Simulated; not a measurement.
# TiCs2Cl6C, PBE: a self-consistent calculation at fixed positions

Program: an electronic-structure code (development build), plane waves with its own PAW datasets. The cell is a crystal's, with a point defect. It was generated, and needn't be a real material.

## Input

Lengths are in Å, energies in eV and positions fractional. Keys for the starting density, mixing and convergence are left out.

```yaml
crystal:
  lattice:
    - [0.192974, 4.86878, 5.254475]
    - [5.194305, 0.139939, 5.307511]
    - [5.237324, 4.964835, 0.09692]
  atoms:
    - { symbol: Ti, position: [0.002803, 0.990364, 0.011487], spin: -0.47 }
    - { symbol: Cs, position: [0.259875, 0.226943, 0.241855] }
    - { symbol: Cs, position: [0.743423, 0.76475, 0.748234] }
    - { symbol: Cl, position: [0.759206, 0.226633, 0.242074] }
    - { symbol: Cl, position: [0.22275, 0.767587, 0.23806] }
    - { symbol: Cl, position: [0.214401, 0.773734, 0.780619] }
    - { symbol: Cl, position: [0.777616, 0.209167, 0.775093] }
    - { symbol: Cl, position: [0.236463, 0.23811, 0.762631] }
    - { symbol: Cl, position: [0.765935, 0.767791, 0.23201] }
    - { symbol: C, position: [0.522965, 0.518369, 0.495532] }
kpoints:
  mp_grid: { grid: [3, 3, 3], shift: [0.5, 0.0, 0.0] }
magnetization:
  spin_polarized: true
scf:
  occupations: { method: fermi_dirac, width: 0.0785 }
  lower_state_search: "off"
hamiltonian:
  pseudopotentials: { kind: paw }
  xc: pbe
total_charge: 1
basis:
  ecutwfc: 420
```

## Result

- Free energy: -20582.3494 eV per cell, -2058.2349 eV per atom (its zero depends on the PAW datasets)
- Valence electrons: 75
- Spin: collinear
- Total spin moment of the cell: about -1.0 μB

Electrons near each atom are the smooth valence density's integral over a sphere (radii in Å: Ti 1.40, Cs 1.40, Cl 1.28, C 1.06). The spheres may overlap, only waves up to 11 Å⁻¹ are summed, and the values aren't ionic charges. The spin moments are the program's own, from other spheres that don't overlap.

| Atom | Electrons | Spin moment, μB |
|---|---|---|
| Ti 1 | 11.17 | -0.09 |
| Cs 2 | 6.67 | 0.00 |
| Cs 3 | 6.68 | 0.00 |
| Cl 4 | 6.18 | 0.01 |
| Cl 5 | 6.24 | 0.01 |
| Cl 6 | 6.20 | 0.01 |
| Cl 7 | 6.21 | 0.02 |
| Cl 8 | 6.15 | 0.02 |
| Cl 9 | 6.17 | 0.02 |
| C 10 | 2.79 | -0.82 |

Long-wave Fourier components of the smooth valence density, as its integral over the cell times exp(-iG·r), in electrons:

| h k l | d, Å | Re | Im |
|---|---|---|---|
| 1 1 1 | 6.006 | 9.62 | 0.39 |
| 0 0 1 | 5.863 | 11.0 | -0.90 |
| 0 1 0 | 5.780 | 13.2 | 1.06 |
| 1 0 0 | 5.708 | 10.8 | 0.40 |
| 1 1 0 | 5.231 | 11.9 | 1.43 |
| 0 1 1 | 5.113 | 12.3 | 0.06 |
| 1 0 1 | 4.843 | 12.3 | -0.77 |
| 1 2 1 | 3.710 | 10.3 | 1.10 |
| 1 0 -1 | 3.605 | 10.4 | -1.06 |
| 1 1 2 | 3.602 | 10.4 | -0.02 |
| 2 1 1 | 3.567 | 10.2 | -0.29 |
| 0 1 -1 | 3.540 | 10.3 | 0.66 |
| 1 -1 0 | 3.436 | 10.3 | -0.98 |
| 2 2 1 | 3.171 | 6.22 | 1.45 |

This state isn't known to be the ground state.
